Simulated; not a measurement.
# TmO, r2SCAN +U with spin-orbit coupling: a self-consistent calculation at fixed positions

Program: an electronic-structure code (development build), plane waves with its own PAW datasets. The cell is a known structure type with other elements put in, at an estimated volume, with no exact symmetry. It was generated, and needn't be a real material.

## Input

Lengths are in Å, energies in eV and positions fractional. Keys for the starting density, mixing and convergence are left out.

```yaml
crystal:
  lattice:
    - [0.0, 2.40291356, 2.40291356]
    - [2.40291356, 0.0, 2.40291356]
    - [2.40291356, 2.40291356, 0.0]
  atoms:
    - { symbol: Tm, position: [0.001855237, 0.972568708, 0.991376233] }
    - { symbol: O, position: [0.505177088, 0.519929072, 0.470430007] }
kpoints:
  mp_grid: { grid: [6, 6, 6], shift: [0.0, 0.0, 0.0] }
magnetization:
  noncollinear: true
  spin_orbit: true
scf:
  occupations: { method: fermi_dirac, width: 0.0153 }
hamiltonian:
  pseudopotentials: { kind: paw_fr }
  xc: r2scan
  hubbard:
    projectors: all-electron-ortho-atomic
    sites: [{ species: Tm, l: f, u_eff: 7.07 }]
basis:
  ecutwfc: 500
```

## Result

- Free energy: -13469.6244 eV per cell, -6734.8122 eV per atom (its zero depends on the PAW datasets)
- Energy extrapolated to zero smearing: -13469.6211 eV per cell
- Valence electrons: 29
- k-points at the start of the run: 112
- Spin: spinor wavefunctions, with every site's spin moment under 0.01 μB

Electrons near each atom are the smooth valence density's integral over a sphere (radii in Å: Tm 1.40, O 0.95). The spheres may overlap, only waves up to 11 Å⁻¹ are summed, and the values aren't ionic charges.

| Atom | Electrons |
|---|---|
| Tm 1 | 21.00 |
| O 2 | 5.71 |

Eigenvalues of the Hubbard occupation matrices (spin and orbital together):

- Tm 1 4f: 0.24 0.24 1.00 1.00 1.00 1.00 1.00 1.00 1.00 1.00 1.00 1.00 1.00 1.00

Long-wave Fourier components of the smooth valence density, as its integral over the cell times exp(-iG·r), in electrons:

| h k l | d, Å | Re | Im |
|---|---|---|---|
| 0 1 0 | 2.775 | 10.6 | 3.12 |
| 1 0 0 | 2.775 | 10.8 | -0.04 |
| 0 0 1 | 2.775 | 10.8 | 0.02 |
| 1 1 1 | 2.775 | 10.4 | 3.09 |
| 0 1 1 | 2.403 | 17.1 | 3.29 |
| 1 0 1 | 2.403 | 17.4 | 1.16 |
| 1 1 0 | 2.403 | 17.2 | 1.57 |
| 1 2 1 | 1.699 | 11.2 | 3.41 |
| 1 -1 0 | 1.699 | 11.8 | -1.54 |
| 2 1 1 | 1.699 | 11.7 | 1.93 |
| 0 1 -1 | 1.699 | 11.8 | 0.42 |
| 1 0 -1 | 1.699 | 11.9 | -1.14 |
| 1 1 2 | 1.699 | 11.6 | 3.05 |
| 0 2 1 | 1.449 | 5.49 | 3.09 |

A later search on this cell and these settings reached a state 847 meV per atom lower, so the state above isn't the ground state. An open f shell has many self-consistent states, and a run often ends in a higher one.
